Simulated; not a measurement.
# Hf2Ru4, r2SCAN: a self-consistent calculation at fixed positions

Program: an electronic-structure code (development build), plane waves with its own PAW datasets. The cell is a known structure type with other elements put in, then strained and with its atoms displaced. It was generated, and needn't be a real material.

## Input

Lengths are in Å, energies in eV and positions fractional. Keys for the starting density, mixing and convergence are left out.

```yaml
crystal:
  lattice:
    - [-0.095335, 3.690376, 3.598471]
    - [3.650095, -0.005361, 3.508497]
    - [3.716778, 3.667085, -0.072044]
  atoms:
    - { symbol: Hf, position: [0.967459, 0.018374, 0.000605] }
    - { symbol: Hf, position: [0.232734, 0.262005, 0.232339] }
    - { symbol: Ru, position: [0.58241, 0.65149, 0.60902] }
    - { symbol: Ru, position: [0.155107, 0.610383, 0.61128] }
    - { symbol: Ru, position: [0.587488, 0.643265, 0.165713] }
    - { symbol: Ru, position: [0.643229, 0.079809, 0.683117] }
kpoints:
  mp_grid: { grid: [4, 4, 4], shift: [0.0, 0.0, 0.0] }
magnetization:
  spin_polarized: false
scf:
  occupations: { method: gaussian, width: 0.0162 }
  lower_state_search: "off"
hamiltonian:
  pseudopotentials: { kind: paw }
  xc: r2scan
basis:
  ecutwfc: 500
```

## Result

- Free energy: -55029.8981 eV per cell, -9171.6497 eV per atom (its zero depends on the PAW datasets)
- Energy extrapolated to zero smearing: -55029.8976 eV per cell
- Valence electrons: 116
- k-points at the start of the run: 36
- Spin: not polarised

Electrons near each atom are the smooth valence density's integral over a sphere (radii in Å: Hf 1.40, Ru 1.40). The spheres may overlap, only waves up to 11 Å⁻¹ are summed, and the values aren't ionic charges.

| Atom | Electrons |
|---|---|
| Hf 1 | 23.95 |
| Hf 2 | 23.95 |
| Ru 3 | 15.63 |
| Ru 4 | 15.61 |
| Ru 5 | 15.69 |
| Ru 6 | 15.51 |

Long-wave Fourier components of the smooth valence density, as its integral over the cell times exp(-iG·r), in electrons:

| h k l | d, Å | Re | Im |
|---|---|---|---|
| 1 0 0 | 4.313 | 0.73 | -4.50 |
| 0 0 1 | 4.277 | 5.41 | -4.44 |
| 0 1 0 | 4.173 | 5.66 | -1.62 |
| 1 1 1 | 4.166 | -4.19 | 9.73 |
| 0 1 1 | 3.728 | 6.25 | -3.65 |
| 1 0 1 | 3.681 | 0.31 | 1.65 |
| 1 1 0 | 3.587 | 1.61 | 1.04 |
| 1 0 -1 | 2.644 | 32.2 | 5.07 |
| 1 -1 0 | 2.630 | 30.2 | 20.0 |
| 1 1 2 | 2.610 | 30.4 | 2.10 |
| 2 1 1 | 2.575 | 30.4 | 4.52 |
| 0 1 -1 | 2.563 | 31.9 | -12.9 |
| 1 2 1 | 2.530 | 30.2 | -1.79 |
| 1 -1 -1 | 2.272 | 21.9 | 26.5 |

This state isn't known to be the ground state.
